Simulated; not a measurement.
# Ni4Si2, PBE with spin-orbit coupling: a self-consistent calculation at fixed positions

Program: an electronic-structure code (development build), plane waves with its own PAW datasets. The cell is a known structure type with other elements put in, at an estimated volume. It was generated, and needn't be a real material.

## Input

Lengths are in Å, energies in eV and positions fractional. Keys for the starting density, mixing and convergence are left out.

```yaml
crystal:
  lattice:
    - [0.0, 3.67212881, 0.0]
    - [3.67212881, 0.0, 0.0]
    - [3.67212981, 3.67212981, -5.54632832]
  atoms:
    - { symbol: Ni, position: [0.75, 0.25, 0.25], spin: 2, spin_axis: [0.4833, 0.4833, -0.72996] }
    - { symbol: Ni, position: [0.75, 0.25, 0.75], spin: 2, spin_axis: [0.4833, 0.4833, -0.72996] }
    - { symbol: Ni, position: [0.25, 0.75, 0.25], spin: 2, spin_axis: [0.4833, 0.4833, -0.72996] }
    - { symbol: Ni, position: [0.25, 0.75, 0.75], spin: 2, spin_axis: [0.4833, 0.4833, -0.72996] }
    - { symbol: Si, position: [0.0, 0.0, 0.0] }
    - { symbol: Si, position: [0.0, 0.0, 0.5] }
kpoints:
  mp_grid: { grid: [6, 6, 3], shift: [0.0, 0.0, 0.0] }
magnetization:
  noncollinear: true
  spin_orbit: true
scf:
  occupations: { method: fermi_dirac }
hamiltonian:
  pseudopotentials: { kind: paw_fr }
  xc: pbe
basis:
  ecutwfc: 420
```

## Result

- Free energy: -24634.1725 eV per cell, -4105.6954 eV per atom (its zero depends on the PAW datasets)
- Energy extrapolated to zero smearing: -24634.1163 eV per cell
- Valence electrons: 80
- k-points at the start of the run: 34
- Spin: spinor wavefunctions, with every site's spin moment under 0.01 μB

Electrons near each atom are the smooth valence density's integral over a sphere (radii in Å: Ni 1.38, Si 1.40). The spheres may overlap, only waves up to 11 Å⁻¹ are summed, and the values aren't ionic charges.

| Atom | Electrons |
|---|---|
| Ni 1 | 18.02 |
| Ni 2 | 18.02 |
| Ni 3 | 18.02 |
| Ni 4 | 18.02 |
| Si 5 | 4.03 |
| Si 6 | 4.03 |

Long-wave Fourier components of the smooth valence density, as its integral over the cell times exp(-iG·r), in electrons:

| h k l | d, Å | Re | Im |
|---|---|---|---|
| 0 1 2 | 3.062 | 2.23 | 0.00 |
| 1 0 2 | 3.062 | 2.23 | 0.00 |
| 1 0 0 | 3.062 | 2.23 | 0.00 |
| 0 1 0 | 3.062 | 2.23 | 0.00 |
| 0 0 2 | 2.773 | -50.5 | 0.00 |
| 1 -1 0 | 2.597 | -48.9 | 0.00 |
| 1 1 2 | 2.597 | -48.9 | 0.00 |
| 1 1 4 | 1.895 | 39.8 | 0.00 |
| 1 -1 2 | 1.895 | 39.8 | 0.00 |
| 1 -1 -2 | 1.895 | 39.8 | 0.00 |
| 1 1 0 | 1.895 | 39.8 | 0.00 |
| 0 2 2 | 1.836 | 38.6 | 0.00 |
| 2 0 2 | 1.836 | 38.6 | 0.00 |
| 0 1 4 | 1.651 | -0.51 | 0.00 |

This state isn't known to be the ground state.
